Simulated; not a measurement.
# Tl2HgGeZn4, r2SCAN0: a self-consistent calculation at fixed positions

Program: an electronic-structure code (development build), plane waves with its own PAW datasets. The cell is a known structure type with other elements put in, at an estimated volume. It was generated, and needn't be a real material.

## Input

Lengths are in Å, energies in eV and positions fractional. Keys for the starting density, mixing and convergence are left out.

```yaml
crystal:
  lattice:
    - [-3.63738, 3.63738, 3.076481]
    - [3.63738, -3.63738, 3.076481]
    - [3.63738, 3.63738, -3.076481]
  atoms:
    - { symbol: Tl, position: [0.5, 0.0, 0.5] }
    - { symbol: Tl, position: [0.0, 0.5, 0.5] }
    - { symbol: Hg, position: [0.5, 0.5, 0.0] }
    - { symbol: Ge, position: [0.0, 0.0, 0.0] }
    - { symbol: Zn, position: [0.40113, 0.40113, 0.35148] }
    - { symbol: Zn, position: [0.59887, 0.95035, 0.0] }
    - { symbol: Zn, position: [0.04965, 0.04965, 0.64852] }
    - { symbol: Zn, position: [0.95035, 0.59887, 0.0] }
kpoints:
  mp_grid: { grid: [2, 2, 2], shift: [0, 0, 0] }
magnetization:
  spin_polarized: false
scf:
  occupations: { method: fermi_dirac }
hamiltonian:
  pseudopotentials: { kind: paw }
  xc: r2scan0
basis:
  ecutwfc: 500
```

## Result

The hybrid ran on the mesh above. Its free energy and density were then corrected to a 4×4×4 mesh, by adding the change that an r2SCAN run showed between the two meshes.

- Free energy: -54331.4907 eV per cell, -6791.4363 eV per atom (its zero depends on the PAW datasets)
- Valence electrons: 108
- k-points at the start of the run: 4
- Spin: not polarised

Electrons near each atom are the smooth valence density's integral over a sphere (radii in Å: Tl 1.40, Hg 1.40, Ge 1.40, Zn 1.40). The spheres may overlap, only waves up to 11 Å⁻¹ are summed, and the values aren't ionic charges.

| Atom | Electrons |
|---|---|
| Tl 1 | 11.37 |
| Tl 2 | 11.37 |
| Hg 3 | 18.84 |
| Ge 4 | 13.33 |
| Zn 5 | 11.32 |
| Zn 6 | 11.32 |
| Zn 7 | 11.32 |
| Zn 8 | 11.32 |

Long-wave Fourier components of the smooth valence density, as its integral over the cell times exp(-iG·r), in electrons:

| h k l | d, Å | Re | Im |
|---|---|---|---|
| 1 -1 0 | 5.144 | 16.9 | 0.00 |
| 0 0 1 | 5.144 | 16.9 | 0.00 |
| 0 1 0 | 4.698 | -1.62 | 0.00 |
| 0 1 -1 | 4.698 | -1.62 | 0.00 |
| 1 0 0 | 4.698 | -1.62 | 0.00 |
| 1 0 -1 | 4.698 | -1.62 | 0.00 |
| 1 -1 -1 | 3.637 | 19.7 | 0.00 |
| 1 -1 1 | 3.637 | 19.7 | 0.00 |
| 1 1 -1 | 3.076 | 4.48 | 0.00 |
| 0 1 1 | 2.876 | -3.94 | 23.4 |
| 0 1 -2 | 2.876 | -3.94 | 23.4 |
| 1 0 1 | 2.876 | -3.94 | 23.4 |
| 1 0 -2 | 2.876 | -3.94 | 23.4 |
| 1 -2 0 | 2.876 | -3.94 | 23.4 |

This state isn't known to be the ground state.
